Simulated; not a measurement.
# Cd4P6Br2, r2SCAN: a self-consistent calculation at fixed positions

Program: an electronic-structure code (development build), plane waves with its own PAW datasets. The cell is a crystal's, with a point defect. It was generated, and needn't be a real material.

## Input

Lengths are in Å, energies in eV and positions fractional. Keys for the starting density, mixing and convergence are left out.

```yaml
crystal:
  lattice:
    - [4.25784, 4.703809, -0.047438]
    - [4.057496, -4.525753, -0.091014]
    - [1.513913, -0.005846, -7.800633]
  atoms:
    - { symbol: Cd, position: [0.149034, 0.87176, 0.983194] }
    - { symbol: Cd, position: [0.872174, 0.157041, 0.513524] }
    - { symbol: Cd, position: [0.685995, 0.383066, 0.91785] }
    - { symbol: P, position: [0.350764, 0.642199, 0.429925] }
    - { symbol: P, position: [0.180717, 0.104065, 0.697739] }
    - { symbol: Cd, position: [0.106021, 0.174035, 0.185751] }
    - { symbol: P, position: [0.064254, 0.459672, 0.008705] }
    - { symbol: P, position: [0.475056, 0.04753, 0.502583] }
    - { symbol: P, position: [0.42506, 0.370133, 0.201444] }
    - { symbol: P, position: [0.367172, 0.407626, 0.708702] }
    - { symbol: Br, position: [0.639275, 0.860246, 0.927673] }
    - { symbol: Br, position: [0.877594, 0.601345, 0.43204] }
kpoints:
  mp_grid: { grid: [3, 3, 3], shift: [0.5, 0.5, 0.0] }
magnetization:
  spin_polarized: false
scf:
  occupations: { method: fermi_dirac }
  lower_state_search: "off"
hamiltonian:
  pseudopotentials: { kind: paw }
  xc: r2scan
total_charge: -1
basis:
  ecutwfc: 500
```

## Result

- Free energy: -43202.3239 eV per cell, -3600.1937 eV per atom (its zero depends on the PAW datasets)
- Energy extrapolated to zero smearing: -43202.2357 eV per cell
- Valence electrons: 125
- k-points at the start of the run: 14
- Spin: not polarised

Electrons near each atom are the smooth valence density's integral over a sphere (radii in Å: Cd 1.40, P 1.39, Br 1.40). The spheres may overlap, only waves up to 11 Å⁻¹ are summed, and the values aren't ionic charges.

| Atom | Electrons |
|---|---|
| Cd 1 | 18.87 |
| Cd 2 | 18.76 |
| Cd 3 | 18.68 |
| P 4 | 4.05 |
| P 5 | 4.78 |
| Cd 6 | 19.32 |
| P 7 | 4.74 |
| P 8 | 4.29 |
| P 9 | 4.40 |
| P 10 | 4.51 |
| Br 11 | 6.09 |
| Br 12 | 6.07 |

Long-wave Fourier components of the smooth valence density, as its integral over the cell times exp(-iG·r), in electrons:

| h k l | d, Å | Re | Im |
|---|---|---|---|
| 0 0 1 | 7.774 | 18.4 | -2.23 |
| 1 0 0 | 6.237 | 23.7 | -1.28 |
| 0 1 0 | 5.970 | 10.9 | -28.4 |
| 1 0 1 | 5.271 | -15.6 | -27.4 |
| 0 1 1 | 5.146 | -10.9 | 4.44 |
| 1 -1 0 | 4.611 | 6.08 | -7.13 |
| 1 0 -1 | 4.540 | 13.2 | 0.46 |
| 0 1 -1 | 4.409 | 2.11 | 14.3 |
| 1 1 0 | 4.065 | 31.5 | -24.0 |
| 1 -1 -1 | 3.984 | -7.40 | -19.9 |
| 1 1 1 | 3.954 | 0.91 | 0.97 |
| 1 -1 1 | 3.948 | 14.2 | -45.5 |
| 0 0 2 | 3.887 | 33.3 | 6.25 |
| 1 0 2 | 3.550 | -10.3 | 4.29 |

This state isn't known to be the ground state.
